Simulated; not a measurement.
# Ta2O5, PBE0: a self-consistent calculation at fixed positions

Program: an electronic-structure code (development build), plane waves with its own PAW datasets. The cell is strained, with displaced atoms. It was generated, and needn't be a real material.

## Input

Lengths are in Å, energies in eV and positions fractional. Keys for the starting density, mixing and convergence are left out.

```yaml
crystal:
  lattice:
    - [2.58576771, 2.33069414, -0.00343118]
    - [2.69301473, -2.44994828, 0.05084845]
    - [1.79650704, 0.02250528, -5.58382743]
  atoms:
    - { symbol: Ta, position: [0.2280688, 0.23256823, 0.73414439] }
    - { symbol: Ta, position: [0.79984768, 0.79840934, 0.26515277] }
    - { symbol: O, position: [0.35024447, 0.01491671, 0.06485753] }
    - { symbol: O, position: [0.96707762, 0.62470969, 0.92963228] }
    - { symbol: O, position: [0.76727624, 0.38162001, 0.6742217] }
    - { symbol: O, position: [0.5759188, 0.24718152, 0.32894568] }
    - { symbol: O, position: [0.17884854, 0.79774086, 0.50661886] }
kpoints:
  mp_grid: { grid: [4, 4, 2], shift: [0, 0, 0] }
magnetization:
  spin_polarized: false
scf:
  occupations: { method: fermi_dirac }
hamiltonian:
  pseudopotentials: { kind: paw }
  xc: pbe0
basis:
  ecutwfc: 420
```

## Result

The hybrid ran on the mesh above. Its free energy and density were then corrected to a 5×5×3 mesh, by adding the change that a PBE run showed between the two meshes.

- Free energy: -22699.0104 eV per cell, -3242.7158 eV per atom (its zero depends on the PAW datasets)
- Valence electrons: 56
- k-points at the start of the run: 20
- Spin: not polarised

Electrons near each atom are the smooth valence density's integral over a sphere (radii in Å: Ta 1.40, O 0.95). The spheres may overlap, only waves up to 11 Å⁻¹ are summed, and the values aren't ionic charges.

| Atom | Electrons |
|---|---|
| Ta 1 | 11.94 |
| Ta 2 | 11.46 |
| O 3 | 5.81 |
| O 4 | 5.77 |
| O 5 | 6.06 |
| O 6 | 5.90 |
| O 7 | 5.80 |

Long-wave Fourier components of the smooth valence density, as its integral over the cell times exp(-iG·r), in electrons:

| h k l | d, Å | Re | Im |
|---|---|---|---|
| 0 0 1 | 5.599 | -2.49 | 0.47 |
| 0 1 0 | 3.554 | 2.36 | -0.87 |
| 1 0 0 | 3.382 | 3.40 | -0.56 |
| 0 1 1 | 3.305 | 11.5 | -5.91 |
| 1 0 1 | 3.219 | 10.2 | 4.64 |
| 0 0 2 | 2.799 | -6.29 | -0.12 |
| 0 1 -1 | 2.768 | -7.41 | 8.76 |
| 1 0 -1 | 2.652 | -6.12 | -6.95 |
| 1 1 1 | 2.605 | -2.47 | -2.30 |
| 1 1 0 | 2.518 | -6.90 | 1.84 |
| 0 1 2 | 2.441 | -1.25 | 6.74 |
| 1 0 2 | 2.430 | -1.44 | -6.94 |
| 1 -1 0 | 2.388 | -2.01 | -14.8 |
| 1 1 2 | 2.232 | -3.65 | -2.68 |

This state isn't known to be the ground state.
